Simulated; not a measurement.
# La2Ag2O6, LDA: a self-consistent calculation at fixed positions

Program: an electronic-structure code (development build), plane waves with its own PAW datasets. The cell is a known structure type with other elements put in, then strained and with its atoms displaced. It was generated, and needn't be a real material.

## Input

Lengths are in Å, energies in eV and positions fractional. Keys for the starting density, mixing and convergence are left out.

```yaml
crystal:
  lattice:
    - [2.797425, 1.693189, 4.719729]
    - [-2.863141, 1.677926, 4.766244]
    - [-0.046076, -3.120163, 4.652559]
  atoms:
    - { symbol: La, position: [0.291986, 0.253568, 0.235311] }
    - { symbol: La, position: [0.770129, 0.718854, 0.782957] }
    - { symbol: Ag, position: [0.997277, 0.005898, 0.964756] }
    - { symbol: Ag, position: [0.500149, 0.495673, 0.502654] }
    - { symbol: O, position: [0.759592, 0.715032, 0.256141] }
    - { symbol: O, position: [0.227606, 0.807135, 0.719389] }
    - { symbol: O, position: [0.688471, 0.264203, 0.785841] }
    - { symbol: O, position: [0.228714, 0.258907, 0.786395] }
    - { symbol: O, position: [0.770754, 0.204625, 0.281671] }
    - { symbol: O, position: [0.298027, 0.784606, 0.210338] }
kpoints:
  mp_grid: { grid: [4, 4, 4], shift: [0.5, 0.5, 0.5] }
magnetization:
  spin_polarized: false
scf:
  occupations: { method: fermi_dirac }
  lower_state_search: "off"
hamiltonian:
  pseudopotentials: { kind: paw }
  xc: lda
basis:
  ecutwfc: 420
```

## Result

- Free energy: -30400.1426 eV per cell, -3040.0143 eV per atom (its zero depends on the PAW datasets)
- Energy extrapolated to zero smearing: -30400.1124 eV per cell
- Valence electrons: 96
- k-points at the start of the run: 32
- Spin: not polarised

Electrons near each atom are the smooth valence density's integral over a sphere (radii in Å: La 1.40, Ag 1.40, O 0.95). The spheres may overlap, only waves up to 11 Å⁻¹ are summed, and the values aren't ionic charges.

| Atom | Electrons |
|---|---|
| La 1 | 8.11 |
| La 2 | 8.08 |
| Ag 3 | 19.11 |
| Ag 4 | 19.08 |
| O 5 | 5.64 |
| O 6 | 5.74 |
| O 7 | 5.75 |
| O 8 | 5.63 |
| O 9 | 5.60 |
| O 10 | 5.61 |

Long-wave Fourier components of the smooth valence density, as its integral over the cell times exp(-iG·r), in electrons:

| h k l | d, Å | Re | Im |
|---|---|---|---|
| 1 1 1 | 4.710 | -3.36 | 3.08 |
| 0 1 0 | 4.646 | 1.18 | -1.50 |
| 1 0 0 | 4.627 | -2.04 | 0.35 |
| 0 0 1 | 4.498 | 3.08 | 3.36 |
| 1 1 0 | 4.042 | 27.2 | -1.21 |
| 0 1 1 | 4.012 | 27.2 | 0.93 |
| 1 0 1 | 3.947 | 27.4 | 4.60 |
| 1 2 1 | 2.904 | 23.1 | -0.22 |
| 2 1 1 | 2.869 | 23.1 | 0.13 |
| 1 -1 0 | 2.830 | 23.3 | -4.02 |
| 1 1 2 | 2.797 | 20.8 | 3.08 |
| 1 0 -1 | 2.794 | 20.5 | -4.40 |
| 0 1 -1 | 2.780 | 20.8 | -2.23 |
| 2 2 1 | 2.476 | -2.63 | 2.81 |

This state isn't known to be the ground state.
